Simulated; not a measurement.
# FeHf, r2SCANh: a self-consistent calculation at fixed positions

Program: an electronic-structure code (development build), plane waves with its own PAW datasets. The cell is a known structure type with other elements put in, then strained and with its atoms displaced. It was generated, and needn't be a real material.

## Input

Lengths are in Å, energies in eV and positions fractional. Keys for the starting density, mixing and convergence are left out.

```yaml
crystal:
  lattice:
    - [3.150923, -0.109852, 0.0628]
    - [-0.109852, 3.084209, 0.01956]
    - [0.0628, 0.01956, 3.101924]
  atoms:
    - { symbol: Fe, position: [0.485367, 0.510143, 0.525979] }
    - { symbol: Hf, position: [0.036284, 0.959958, 0.988212] }
kpoints:
  mp_grid: { grid: [4, 4, 4], shift: [0, 0, 0] }
magnetization:
  spin_polarized: false
scf:
  occupations: { method: fermi_dirac }
hamiltonian:
  pseudopotentials: { kind: paw }
  xc: r2scanh
basis:
  ecutwfc: 500
```

## Result

The hybrid ran on the mesh above. Its free energy and density were then corrected to a 6×6×6 mesh, by adding the change that an r2SCAN run showed between the two meshes.

- Free energy: -20215.8512 eV per cell, -10107.9256 eV per atom (its zero depends on the PAW datasets)
- Valence electrons: 42
- k-points at the start of the run: 36
- Spin: not polarised

Electrons near each atom are the smooth valence density's integral over a sphere (radii in Å: Fe 1.40, Hf 1.40). The spheres may overlap, only waves up to 11 Å⁻¹ are summed, and the values aren't ionic charges.

| Atom | Electrons |
|---|---|
| Fe 1 | 16.10 |
| Hf 2 | 24.27 |

Long-wave Fourier components of the smooth valence density, as its integral over the cell times exp(-iG·r), in electrons:

| h k l | d, Å | Re | Im |
|---|---|---|---|
| 1 0 0 | 3.143 | 5.69 | -5.17 |
| 0 0 1 | 3.100 | 6.16 | 3.25 |
| 0 1 0 | 3.078 | 5.49 | 5.17 |
| 1 -1 0 | 2.281 | 21.7 | -4.96 |
| 1 0 1 | 2.253 | 22.9 | -2.78 |
| 0 1 1 | 2.200 | 21.6 | 2.23 |
| 0 1 -1 | 2.168 | 22.0 | 3.24 |
| 1 0 -1 | 2.163 | 21.3 | -1.64 |
| 1 1 0 | 2.125 | 21.8 | 0.56 |
| 1 -1 1 | 1.854 | 2.50 | -4.30 |
| 1 -1 -1 | 1.821 | 2.07 | -8.03 |
| 1 1 1 | 1.785 | 3.17 | 2.01 |
| 1 1 -1 | 1.723 | 3.05 | -1.84 |
| 2 0 0 | 1.571 | 13.9 | -2.62 |

This state isn't known to be the ground state.
